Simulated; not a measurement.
# Cs2Ni2Br6, a composed functional: a self-consistent calculation at fixed positions

Program: an electronic-structure code (development build), plane waves with its own PAW datasets. The cell is strained, with displaced atoms. It was generated, and needn't be a real material.

## Input

Lengths are in Å, energies in eV and positions fractional. Keys for the starting density, mixing and convergence are left out.

```yaml
crystal:
  lattice:
    - [7.190387, 0.012096, 0.047881]
    - [-3.584719, 6.22925, -0.085234]
    - [0.039963, -0.059072, 5.980906]
  atoms:
    - { symbol: Cs, position: [0.337337, 0.677939, 0.76824] }
    - { symbol: Cs, position: [0.639269, 0.293762, 0.218999] }
    - { symbol: Ni, position: [0.966098, 0.001489, 0.978652] }
    - { symbol: Ni, position: [0.007497, 0.995438, 0.470967] }
    - { symbol: Br, position: [0.170674, 0.342802, 0.252176] }
    - { symbol: Br, position: [0.814109, 0.154521, 0.763851] }
    - { symbol: Br, position: [0.671491, 0.83389, 0.244705] }
    - { symbol: Br, position: [0.846121, 0.67584, 0.751721] }
    - { symbol: Br, position: [0.187613, 0.854302, 0.265363] }
    - { symbol: Br, position: [0.314091, 0.176366, 0.733519] }
kpoints:
  mp_grid: { grid: [3, 3, 3], shift: [0.0, 0.0, 0.0] }
magnetization:
  spin_polarized: false
scf:
  occupations: { method: fermi_dirac }
  lower_state_search: "off"
hamiltonian:
  pseudopotentials: { kind: paw }
  xc: { exchange: { slater: 0.13, pbe: 0.87 }, correlation: pbe }
basis:
  ecutwfc: 420
```

## Result

- Free energy: -39542.6499 eV per cell, -3954.2650 eV per atom (its zero depends on the PAW datasets)
- Energy extrapolated to zero smearing: -39542.4703 eV per cell
- Valence electrons: 96
- k-points at the start of the run: 14
- Spin: not polarised

Electrons near each atom are the smooth valence density's integral over a sphere (radii in Å: Cs 1.40, Ni 1.38, Br 1.40). The spheres may overlap, only waves up to 11 Å⁻¹ are summed, and the values aren't ionic charges.

| Atom | Electrons |
|---|---|
| Cs 1 | 6.70 |
| Cs 2 | 6.71 |
| Ni 3 | 17.48 |
| Ni 4 | 17.45 |
| Br 5 | 6.08 |
| Br 6 | 6.13 |
| Br 7 | 6.12 |
| Br 8 | 6.09 |
| Br 9 | 6.13 |
| Br 10 | 6.11 |

Long-wave Fourier components of the smooth valence density, as the integral over the cell of the density times exp(-iG·r), in electrons:

| h k l | d, Å | Re | Im |
|---|---|---|---|
| 1 0 0 | 6.238 | 30.6 | 1.56 |
| 0 1 0 | 6.234 | 34.9 | -0.15 |
| 1 -1 0 | 6.219 | 31.6 | 2.92 |
| 0 0 1 | 5.980 | 1.69 | -0.73 |
| 0 1 -1 | 4.359 | 1.27 | 0.55 |
| 1 -1 1 | 4.357 | -2.80 | 5.10 |
| 1 0 1 | 4.321 | -1.44 | 6.28 |
| 1 0 -1 | 4.313 | -0.63 | 5.08 |
| 0 1 1 | 4.274 | -2.34 | -2.61 |
| 1 -1 -1 | 4.265 | 0.15 | 5.54 |
| 1 1 0 | 3.604 | 28.8 | 4.49 |
| 2 -1 0 | 3.595 | 28.3 | 3.46 |
| 1 -2 0 | 3.593 | 28.7 | 0.94 |
| 2 0 0 | 3.119 | 13.3 | 4.07 |

This state isn't known to be the ground state. Spin polarisation was switched off, and a magnetic state may lie much lower.
